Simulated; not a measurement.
# Mn2Cr4S7Pt, a composed functional: a self-consistent calculation at fixed positions

Program: an electronic-structure code (development build), plane waves with its own PAW datasets. The cell is a crystal's, with a point defect. It was generated, and needn't be a real material.

## Input

Lengths are in Å, energies in eV and positions fractional. Keys for the starting density, mixing and convergence are left out.

```yaml
crystal:
  lattice:
    - [0.022258, 5.034975, 5.034825]
    - [5.15863, -0.050811, 5.107894]
    - [5.083684, 5.033098, 0.024135]
  atoms:
    - { symbol: Mn, position: [0.967061, 0.016447, 0.028215] }
    - { symbol: Mn, position: [0.213543, 0.262173, 0.268483] }
    - { symbol: Cr, position: [0.625949, 0.607493, 0.669693] }
    - { symbol: Cr, position: [0.133353, 0.611944, 0.639742] }
    - { symbol: Cr, position: [0.633266, 0.620813, 0.130584] }
    - { symbol: Cr, position: [0.607971, 0.123511, 0.614915] }
    - { symbol: S, position: [0.396023, 0.378798, 0.425045] }
    - { symbol: S, position: [0.419554, 0.822724, 0.858544] }
    - { symbol: S, position: [0.397039, 0.410418, 0.833169] }
    - { symbol: Pt, position: [0.866745, 0.428937, 0.855878] }
    - { symbol: S, position: [0.833526, 0.377376, 0.396138] }
    - { symbol: S, position: [0.881677, 0.845625, 0.872417] }
    - { symbol: S, position: [0.387473, 0.84313, 0.375279] }
    - { symbol: S, position: [0.884967, 0.857458, 0.398216] }
kpoints:
  mp_grid: { grid: [3, 3, 3], shift: [0.0, 0.0, 0.0] }
magnetization:
  spin_polarized: false
scf:
  occupations: { method: tetrahedron }
  lower_state_search: "off"
hamiltonian:
  pseudopotentials: { kind: paw }
  xc: { exchange: { rpbe: 0.66, pbe: 0.34 }, correlation: pbe }
basis:
  ecutwfc: 420
```

## Result

- Free energy: -40186.5234 eV per cell, -2870.4660 eV per atom (its zero depends on the PAW datasets)
- Valence electrons: 146
- k-points at the start of the run: 14
- Spin: not polarised

Electrons near each atom are the smooth valence density's integral over a sphere (radii in Å: Mn 1.40, Cr 1.40, S 1.32, Pt 1.40). The spheres may overlap, only waves up to 11 Å⁻¹ are summed, and the values aren't ionic charges.

| Atom | Electrons |
|---|---|
| Mn 1 | 14.40 |
| Mn 2 | 14.19 |
| Cr 3 | 14.12 |
| Cr 4 | 13.76 |
| Cr 5 | 13.53 |
| Cr 6 | 13.47 |
| S 7 | 5.58 |
| S 8 | 5.50 |
| S 9 | 5.45 |
| Pt 10 | 17.30 |
| S 11 | 5.46 |
| S 12 | 5.34 |
| S 13 | 5.31 |
| S 14 | 5.43 |

Long-wave Fourier components of the smooth valence density, as its integral over the cell times exp(-iG·r), in electrons:

| h k l | d, Å | Re | Im |
|---|---|---|---|
| 0 1 0 | 5.938 | -21.5 | 1.03 |
| 1 1 1 | 5.859 | 0.35 | -18.4 |
| 1 0 0 | 5.825 | 2.30 | 17.1 |
| 0 0 1 | 5.823 | -0.06 | 16.0 |
| 0 1 1 | 5.109 | -6.16 | -11.8 |
| 1 0 1 | 5.059 | 0.77 | 9.39 |
| 1 1 0 | 5.058 | -1.63 | -10.7 |
| 1 2 1 | 3.629 | 15.4 | 2.55 |
| 1 -1 0 | 3.613 | 14.3 | 1.00 |
| 0 1 -1 | 3.594 | 14.2 | 15.4 |
| 1 1 2 | 3.577 | 33.1 | 5.50 |
| 1 0 -1 | 3.561 | 30.5 | 11.5 |
| 2 1 1 | 3.560 | 31.6 | 7.50 |
| 0 2 1 | 3.103 | 23.7 | 26.9 |

This state isn't known to be the ground state.
